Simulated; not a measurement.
# O6V2Ge2, r2SCAN: a self-consistent calculation at fixed positions

Program: an electronic-structure code (development build), plane waves with its own PAW datasets. The cell is a known structure type with other elements put in, at an estimated volume, with no exact symmetry. It was generated, and needn't be a real material.

## Input

Lengths are in Å, energies in eV and positions fractional. Keys for the starting density, mixing and convergence are left out.

```yaml
crystal:
  lattice:
    - [7.57163661, 5.00666018, 0.0]
    - [2.67266876, -5.00666018, 0.0]
    - [-2.48262311, 1.18308067, 4.26097348]
  atoms:
    - { symbol: O, position: [0.2897, 0.0649, 0.9717] }
    - { symbol: O, position: [0.7897, 0.5649, 0.9717] }
    - { symbol: V, position: [0.07275, 0.13595, 0.852], spin: 2.0 }
    - { symbol: V, position: [0.57275, 0.63595, 0.852], spin: -2.0 }
    - { symbol: O, position: [0.3874, 0.6238, 0.5628] }
    - { symbol: O, position: [0.8874, 0.1238, 0.5628] }
    - { symbol: O, position: [0.02065, 0.25275, 0.2073] }
    - { symbol: O, position: [0.52065, 0.75275, 0.2073] }
    - { symbol: Ge, position: [0.3252, 0.8962, 0.3612] }
    - { symbol: Ge, position: [0.8252, 0.3962, 0.3612] }
kpoints:
  mp_grid: { grid: [2, 4, 4], shift: [0.5, 0.5, 0.5] }
magnetization:
  spin_polarized: true
scf:
  occupations: { method: fermi_dirac }
hamiltonian:
  pseudopotentials: { kind: paw }
  xc: r2scan
basis:
  ecutwfc: 500
```

## Result

- Free energy: -17843.4551 eV per cell, -1784.3455 eV per atom (its zero depends on the PAW datasets)
- Energy extrapolated to zero smearing: -17843.4537 eV per cell
- Valence electrons: 90
- k-points at the start of the run: 16
- Spin: collinear
- Total spin moment of the cell: about 0.0 μB

Electrons near each atom are the smooth valence density's integral over a sphere (radii in Å: O 0.95, V 1.40, Ge 1.40). The spheres may overlap, only waves up to 11 Å⁻¹ are summed, and the values aren't ionic charges. The spin moments are the program's own, from other spheres that don't overlap.

| Atom | Electrons | Spin moment, μB |
|---|---|---|
| O 1 | 5.45 | -0.16 |
| O 2 | 5.45 | 0.16 |
| V 3 | 12.39 | 0.85 |
| V 4 | 12.39 | -0.85 |
| O 5 | 5.54 | 0.14 |
| O 6 | 5.54 | -0.14 |
| O 7 | 5.55 | -0.12 |
| O 8 | 5.55 | 0.12 |
| Ge 9 | 12.21 | 0.00 |
| Ge 10 | 12.21 | 0.00 |

Long-wave Fourier components of the smooth valence density, as its integral over the cell times exp(-iG·r), in electrons:

| h k l | d, Å | Re | Im |
|---|---|---|---|
| 1 -1 0 | 4.824 | 2.32 | 9.01 |
| 0 0 1 | 4.261 | 1.15 | -5.47 |
| 1 1 -1 | 4.220 | -6.42 | -13.4 |
| 2 0 0 | 4.219 | 1.41 | 15.3 |
| 1 1 0 | 3.866 | 11.1 | -58.3 |
| 2 0 -1 | 3.741 | -10.2 | -32.9 |
| 1 -1 1 | 3.726 | 18.3 | 20.9 |
| 1 -1 -1 | 2.839 | 25.0 | -29.0 |
| 0 2 -1 | 2.808 | -31.7 | -22.5 |
| 3 -1 0 | 2.759 | 27.0 | 2.11 |
| 2 0 1 | 2.573 | 20.4 | -13.2 |
| 3 1 -1 | 2.560 | -17.1 | -9.65 |
| 1 1 -2 | 2.535 | -27.6 | 7.30 |
| 0 2 0 | 2.472 | 0.35 | -10.4 |

This state isn't known to be the ground state.
